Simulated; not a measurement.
# Ge2Te2Zr2, a composed functional: a self-consistent calculation at fixed positions

Program: an electronic-structure code (development build), plane waves with its own PAW datasets. The cell matches entry 1527645 of the Crystallography Open Database, at 0.997 times its volume per atom.

## Input

Lengths are in Å, energies in eV and positions fractional. Keys for the starting density, mixing and convergence are left out.

```yaml
crystal:
  lattice:
    - [3.862564, 0.0, 0.0]
    - [0.0, 3.862564, 0.0]
    - [0.0, 0.0, 8.591357]
  atoms:
    - { symbol: Ge, position: [0.0, 0.0, 0.0] }
    - { symbol: Ge, position: [0.5, 0.5, 0.0] }
    - { symbol: Te, position: [0.0, 0.5, 0.628] }
    - { symbol: Te, position: [0.5, 0.0, 0.372] }
    - { symbol: Zr, position: [0.0, 0.5, 0.249] }
    - { symbol: Zr, position: [0.5, 0.0, 0.751] }
kpoints:
  mp_grid: { grid: [3, 3, 1], shift: [0, 0, 0] }
magnetization:
  spin_polarized: false
scf:
  occupations: { method: fermi_dirac }
hamiltonian:
  pseudopotentials: { kind: paw }
  xc: { preset: r2scan0, exx: 0.109 }
basis:
  ecutwfc: 500
```

## Result

The hybrid ran on the mesh above. Its free energy and density were then corrected to a 5×5×2 mesh, by adding the change that an r2SCAN run showed between the two meshes.

- Free energy: -30989.3866 eV per cell, -5164.8978 eV per atom (its zero depends on the PAW datasets)
- Valence electrons: 84
- k-points at the start of the run: 3
- Spin: not polarised

Electrons near each atom are the smooth valence density's integral over a sphere (radii in Å: Ge 1.40, Te 1.40, Zr 1.40). The spheres may overlap, only waves up to 11 Å⁻¹ are summed, and the values aren't ionic charges.

| Atom | Electrons |
|---|---|
| Ge 1 | 13.07 |
| Ge 2 | 13.07 |
| Te 3 | 14.35 |
| Te 4 | 14.35 |
| Zr 5 | 9.99 |
| Zr 6 | 9.99 |

Long-wave Fourier components of the smooth valence density, as its integral over the cell times exp(-iG·r), in electrons:

| h k l | d, Å | Re | Im |
|---|---|---|---|
| 0 0 1 | 8.591 | 6.11 | 0.00 |
| 0 0 2 | 4.296 | 5.67 | 0.00 |
| 0 1 1 | 3.523 | 0.00 | -1.52 |
| 0 1 -1 | 3.523 | 0.00 | 1.52 |
| 1 0 1 | 3.523 | 0.00 | 1.52 |
| 1 0 -1 | 3.523 | 0.00 | -1.52 |
| 0 1 2 | 2.872 | 0.00 | 18.3 |
| 0 1 -2 | 2.872 | 0.00 | -18.3 |
| 1 0 2 | 2.872 | 0.00 | -18.3 |
| 1 0 -2 | 2.872 | 0.00 | 18.3 |
| 0 0 3 | 2.864 | 31.8 | 0.00 |
| 1 1 0 | 2.731 | -9.35 | 0.00 |
| 1 -1 0 | 2.731 | -9.35 | 0.00 |
| 1 1 1 | 2.603 | 29.1 | 0.00 |

This state isn't known to be the ground state.
